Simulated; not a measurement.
# Cu4O4H4Br4, PBE +U: a self-consistent calculation at fixed positions

Program: an electronic-structure code (development build), plane waves with its own PAW datasets. The cell is a known structure type with other elements put in, at an estimated volume. It was generated, and needn't be a real material.

## Input

Lengths are in Å, energies in eV and positions fractional. Keys for the starting density, mixing and convergence are left out.

```yaml
crystal:
  lattice:
    - [5.75333288, 0.0, 0.0]
    - [0.0, 6.90917822, 0.0]
    - [-2.66978503, 0.0, 5.75681322]
  atoms:
    - { symbol: Cu, position: [0.25375, 0.11786, 0.96807] }
    - { symbol: Cu, position: [0.24625, 0.61786, 0.03193] }
    - { symbol: Cu, position: [0.74625, 0.88214, 0.03193] }
    - { symbol: Cu, position: [0.75375, 0.38214, 0.96807] }
    - { symbol: O, position: [0.1508, 0.3525, 0.1189] }
    - { symbol: O, position: [0.3492, 0.8525, 0.8811] }
    - { symbol: O, position: [0.8492, 0.6475, 0.8811] }
    - { symbol: O, position: [0.6508, 0.1475, 0.1189] }
    - { symbol: H, position: [0.22393, 0.349412, 0.2932] }
    - { symbol: H, position: [0.27607, 0.849412, 0.7068] }
    - { symbol: H, position: [0.77607, 0.650588, 0.7068] }
    - { symbol: H, position: [0.72393, 0.150588, 0.2932] }
    - { symbol: Br, position: [0.3218, 0.409, 0.6886] }
    - { symbol: Br, position: [0.1782, 0.909, 0.3114] }
    - { symbol: Br, position: [0.6782, 0.591, 0.3114] }
    - { symbol: Br, position: [0.8218, 0.091, 0.6886] }
kpoints:
  mp_grid: { grid: [4, 3, 3], shift: [0.5, 0.0, 0.0] }
magnetization:
  spin_polarized: true
scf:
  occupations: { method: fermi_dirac }
hamiltonian:
  pseudopotentials: { kind: paw }
  xc: pbe
  hubbard:
    projectors: all-electron-ortho-atomic
    sites: [{ species: Cu, l: d, u_eff: 2.14 }]
basis:
  ecutwfc: 420
```

## Result

- Free energy: -39964.6604 eV per cell, -2497.7913 eV per atom (its zero depends on the PAW datasets)
- Energy extrapolated to zero smearing: -39964.6280 eV per cell
- Valence electrons: 132
- k-points at the start of the run: 18 (the crystal's symmetry wasn't imposed)
- Spin: collinear
- Total spin moment of the cell: about 0.0 μB

Electrons near each atom are the smooth valence density's integral over a sphere (radii in Å: Cu 1.40, O 0.95, H 0.66, Br 1.40). The spheres may overlap, only waves up to 11 Å⁻¹ are summed, and the values aren't ionic charges. The spin moments are the program's own, from other spheres that don't overlap.

| Atom | Electrons | Spin moment, μB |
|---|---|---|
| Cu 1 | 18.51 | 0.53 |
| Cu 2 | 18.51 | 0.53 |
| Cu 3 | 18.51 | -0.53 |
| Cu 4 | 18.51 | -0.53 |
| O 5 | 5.78 | 0.04 |
| O 6 | 5.78 | 0.04 |
| O 7 | 5.78 | -0.04 |
| O 8 | 5.78 | -0.04 |
| H 9 | 0.96 | 0.00 |
| H 10 | 0.96 | 0.00 |
| H 11 | 0.96 | 0.00 |
| H 12 | 0.95 | 0.00 |
| Br 13 | 6.11 | -0.06 |
| Br 14 | 6.11 | -0.06 |
| Br 15 | 6.11 | 0.06 |
| Br 16 | 6.11 | 0.06 |

Long-wave Fourier components of the smooth valence density, as its integral over the cell times exp(-iG·r), in electrons:

| h k l | d, Å | Re | Im |
|---|---|---|---|
| 0 0 1 | 5.757 | 75.3 | 0.00 |
| 0 1 1 | 4.423 | 4.68 | 0.00 |
| 0 1 -1 | 4.423 | -4.68 | 0.00 |
| 1 1 0 | 4.165 | -2.00 | 0.00 |
| 1 -1 0 | 4.165 | -2.00 | 0.00 |
| 1 1 -1 | 4.088 | -14.2 | 0.00 |
| 1 -1 -1 | 4.088 | -14.2 | 0.00 |
| 0 2 0 | 3.455 | 5.31 | 0.00 |
| 0 2 1 | 2.962 | -0.07 | 0.00 |
| 0 2 -1 | 2.962 | -0.07 | 0.00 |
| 1 1 1 | 2.938 | 0.68 | 0.00 |
| 1 -1 1 | 2.938 | 0.68 | 0.00 |
| 1 2 0 | 2.881 | -32.7 | 0.00 |
| 1 -2 0 | 2.881 | 32.7 | 0.00 |

This state isn't known to be the ground state.
